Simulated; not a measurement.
# RuTe2Ge2, PBE with spin-orbit coupling: a self-consistent calculation at fixed positions

Program: an electronic-structure code (development build), plane waves with its own PAW datasets. The cell is a known structure type with other elements put in, at an estimated volume. It was generated, and needn't be a real material.

## Input

Lengths are in Å, energies in eV and positions fractional. Keys for the starting density, mixing and convergence are left out.

```yaml
crystal:
  lattice:
    - [0.0, 4.658509, 0.0]
    - [4.658509, 0.0, 0.0]
    - [2.329254, 2.329254, -5.430677]
  atoms:
    - { symbol: Ru, position: [0.0, 0.0, 0.0] }
    - { symbol: Te, position: [0.75, 0.25, 0.5] }
    - { symbol: Te, position: [0.25, 0.75, 0.5] }
    - { symbol: Ge, position: [0.375, 0.375, 0.25] }
    - { symbol: Ge, position: [0.625, 0.625, 0.75] }
kpoints:
  mp_grid: { grid: [4, 4, 4], shift: [0.0, 0.0, 0.0] }
magnetization:
  noncollinear: true
  spin_orbit: true
scf:
  occupations: { method: fermi_dirac }
hamiltonian:
  pseudopotentials: { kind: paw_fr }
  xc: pbe
basis:
  ecutwfc: 420
```

## Result

- Free energy: -28429.2971 eV per cell, -5685.8594 eV per atom (its zero depends on the PAW datasets)
- Energy extrapolated to zero smearing: -28429.1564 eV per cell
- Valence electrons: 76
- k-points at the start of the run: 64 (the crystal's symmetry wasn't imposed)
- Spin: spinor wavefunctions, with every site's spin moment under 0.01 μB

Electrons near each atom are the smooth valence density's integral over a sphere (radii in Å: Ru 1.40, Te 1.40, Ge 1.40). The spheres may overlap, only waves up to 11 Å⁻¹ are summed, and the values aren't ionic charges.

| Atom | Electrons |
|---|---|
| Ru 1 | 14.49 |
| Te 2 | 14.19 |
| Te 3 | 14.19 |
| Ge 4 | 12.93 |
| Ge 5 | 12.93 |

Long-wave Fourier components of the smooth valence density, as its integral over the cell times exp(-iG·r), in electrons:

| h k l | d, Å | Re | Im |
|---|---|---|---|
| 0 0 1 | 5.431 | -12.9 | 0.00 |
| 0 1 0 | 4.281 | -3.73 | 0.00 |
| 1 0 0 | 4.281 | -3.73 | 0.00 |
| 0 1 1 | 4.281 | -3.73 | 0.00 |
| 1 0 1 | 4.281 | -3.73 | 0.00 |
| 1 -1 0 | 3.294 | 10.5 | 0.00 |
| 1 1 1 | 3.294 | 10.5 | 0.00 |
| 0 1 -1 | 2.859 | 22.5 | 0.00 |
| 1 0 -1 | 2.859 | 22.5 | 0.00 |
| 0 1 2 | 2.859 | 22.5 | 0.00 |
| 1 0 2 | 2.859 | 22.5 | 0.00 |
| 1 1 0 | 2.816 | 26.7 | 0.00 |
| 1 -1 1 | 2.816 | 26.7 | 0.00 |
| 1 -1 -1 | 2.816 | 26.7 | 0.00 |

A later search on this cell and these settings reached a state 53 meV per atom lower, so the state above isn't the ground state.
